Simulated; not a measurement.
# F6PdZn, PBE +U with spin-orbit coupling: a self-consistent calculation at fixed positions

Program: an electronic-structure code (development build), plane waves with its own PAW datasets. The cell is strained, with displaced atoms. It was generated, and needn't be a real material.

## Input

Lengths are in Å, energies in eV and positions fractional. Keys for the starting density, mixing and convergence are left out.

```yaml
crystal:
  lattice:
    - [2.405811, 4.21305, 0.020532]
    - [-2.503361, 4.26937, -0.049757]
    - [0.097315, -2.843028, 4.517557]
  atoms:
    - { symbol: F, position: [0.237384, 0.638189, 0.798184] }
    - { symbol: F, position: [0.925133, 0.213832, 0.758524] }
    - { symbol: F, position: [0.61266, 0.900572, 0.761935] }
    - { symbol: F, position: [0.755248, 0.400794, 0.236568] }
    - { symbol: F, position: [0.096673, 0.759982, 0.204653] }
    - { symbol: F, position: [0.366546, 0.088613, 0.226118] }
    - { symbol: Pd, position: [0.001215, 0.005421, 0.001753], spin: 1, spin_axis: [0.01823, -0.53254, 0.84621] }
    - { symbol: Zn, position: [0.49685, 0.501408, 0.476294] }
kpoints:
  mp_grid: { grid: [5, 5, 4], shift: [0.5, 0.5, 0.0] }
magnetization:
  noncollinear: true
  spin_orbit: true
scf:
  occupations: { method: fermi_dirac }
hamiltonian:
  pseudopotentials: { kind: paw_fr }
  xc: pbe
  hubbard:
    projectors: all-electron-ortho-atomic
    sites: [{ species: Pd, l: d, u_eff: 2.57 }]
basis:
  ecutwfc: 420
```

## Result

- Free energy: -15137.5690 eV per cell, -1892.1961 eV per atom (its zero depends on the PAW datasets)
- Energy extrapolated to zero smearing: -15137.5690 eV per cell
- Valence electrons: 72
- k-points at the start of the run: 100
- Spin: spinor wavefunctions, with every site's spin moment under 0.01 μB

Electrons near each atom are the smooth valence density's integral over a sphere (radii in Å: F 0.96, Pd 1.40, Zn 1.40). The spheres may overlap, only waves up to 11 Å⁻¹ are summed, and the values aren't ionic charges.

| Atom | Electrons |
|---|---|
| F 1 | 6.83 |
| F 2 | 6.75 |
| F 3 | 6.74 |
| F 4 | 6.77 |
| F 5 | 6.82 |
| F 6 | 6.81 |
| Pd 7 | 19.55 |
| Zn 8 | 11.37 |

Eigenvalues of the Hubbard occupation matrices (spin and orbital together):

- Pd 7 4d: 0.47 0.47 0.48 0.48 0.98 0.98 0.98 0.98 0.98 0.98

Long-wave Fourier components of the smooth valence density, as its integral over the cell times exp(-iG·r), in electrons:

| h k l | d, Å | Re | Im |
|---|---|---|---|
| 0 0 1 | 4.506 | 10.5 | -1.54 |
| 0 1 0 | 4.056 | 7.10 | 1.21 |
| 1 1 -1 | 4.053 | 7.78 | 1.91 |
| 1 0 0 | 4.040 | 6.52 | -1.51 |
| 0 1 -1 | 3.669 | 24.4 | -1.50 |
| 1 1 0 | 3.582 | 25.0 | -2.26 |
| 1 0 -1 | 3.537 | 24.8 | -3.81 |
| 1 0 1 | 2.662 | 16.5 | -0.72 |
| 1 1 -2 | 2.651 | 16.3 | -0.65 |
| 0 1 1 | 2.619 | 15.1 | 4.15 |
| 1 2 -1 | 2.474 | 1.02 | -1.71 |
| 1 -1 0 | 2.453 | 4.58 | -0.05 |
| 2 1 -1 | 2.426 | 4.03 | -1.99 |
| 0 1 -2 | 2.317 | 0.04 | 3.81 |

This state isn't known to be the ground state.
